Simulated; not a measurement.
# Ce2Ni2O6, PBE +U: a self-consistent calculation at fixed positions

Program: an electronic-structure code (development build), plane waves with its own PAW datasets. The cell is a known structure type with other elements put in, at an estimated volume. It was generated, and needn't be a real material.

## Input

Lengths are in Å, energies in eV and positions fractional. Keys for the starting density, mixing and convergence are left out.

```yaml
crystal:
  lattice:
    - [2.76831895, 1.59828884, 4.43760248]
    - [-2.76831895, 1.59828884, 4.43760248]
    - [0.0, -3.19657869, 4.43760248]
  atoms:
    - { symbol: Ce, position: [0.25, 0.25, 0.25], spin: 1.0 }
    - { symbol: Ce, position: [0.75, 0.75, 0.75], spin: -1.0 }
    - { symbol: Ni, position: [0.0, 0.0, 0.0], spin: 2.0 }
    - { symbol: Ni, position: [0.5, 0.5, 0.5], spin: -2.0 }
    - { symbol: O, position: [0.6942, 0.8058, 0.25], spin: 0.0 }
    - { symbol: O, position: [0.25, 0.6942, 0.8058], spin: 0.0 }
    - { symbol: O, position: [0.8058, 0.25, 0.6942], spin: 0.0 }
    - { symbol: O, position: [0.3058, 0.1942, 0.75], spin: 0.0 }
    - { symbol: O, position: [0.75, 0.3058, 0.1942], spin: 0.0 }
    - { symbol: O, position: [0.1942, 0.75, 0.3058], spin: 0.0 }
kpoints:
  mp_grid: { grid: [4, 4, 4], shift: [0.0, 0.0, 0.0] }
magnetization:
  spin_polarized: true
scf:
  occupations: { method: fermi_dirac, width: 0.0861 }
hamiltonian:
  pseudopotentials: { kind: paw }
  xc: pbe
  hubbard:
    projectors: atomic
    sites:
      - { species: Ce, l: f, u_eff: 6.35 }
      - { species: Ni, l: d, u_eff: 4.03 }
basis:
  ecutwfc: 420
```

## Result

- Free energy: -28235.8538 eV per cell, -2823.5854 eV per atom (its zero depends on the PAW datasets)
- Energy extrapolated to zero smearing: -28235.8304 eV per cell
- Valence electrons: 96
- k-points at the start of the run: 36 (the crystal's symmetry wasn't imposed)
- Spin: collinear
- Total spin moment of the cell: about -4.0 μB

Electrons near each atom are the smooth valence density's integral over a sphere (radii in Å: Ce 1.40, Ni 1.38, O 0.95). The spheres may overlap, only waves up to 11 Å⁻¹ are summed, and the values aren't ionic charges. The spin moments are the program's own, from other spheres that don't overlap.

| Atom | Electrons | Spin moment, μB |
|---|---|---|
| Ce 1 | 9.18 | -0.94 |
| Ce 2 | 9.18 | -0.94 |
| Ni 3 | 18.29 | -1.11 |
| Ni 4 | 18.29 | -1.11 |
| O 5 | 5.66 | 0.06 |
| O 6 | 5.66 | 0.06 |
| O 7 | 5.66 | 0.06 |
| O 8 | 5.66 | 0.06 |
| O 9 | 5.66 | 0.06 |
| O 10 | 5.66 | 0.06 |

Long-wave Fourier components of the smooth valence density, as its integral over the cell times exp(-iG·r), in electrons:

| h k l | d, Å | Re | Im |
|---|---|---|---|
| 0 1 1 | 3.891 | 25.7 | 0.00 |
| 1 0 1 | 3.891 | 25.7 | 0.00 |
| 1 1 0 | 3.891 | 25.7 | 0.00 |
| 1 -1 0 | 2.768 | 24.2 | 0.00 |
| 0 1 -1 | 2.768 | 24.2 | 0.00 |
| 1 0 -1 | 2.768 | 24.2 | 0.00 |
| 1 2 1 | 2.734 | 26.0 | 0.00 |
| 2 1 1 | 2.734 | 26.0 | 0.00 |
| 1 1 2 | 2.734 | 26.0 | 0.00 |
| 0 2 1 | 2.349 | 9.83 | 0.00 |
| 2 0 1 | 2.349 | -9.84 | 0.00 |
| 0 1 2 | 2.349 | -9.84 | 0.00 |
| 1 0 2 | 2.349 | 9.83 | 0.00 |
| 1 2 0 | 2.349 | -9.83 | 0.00 |

This state isn't known to be the ground state. An open f shell has many self-consistent states, and a run often ends in a higher one.
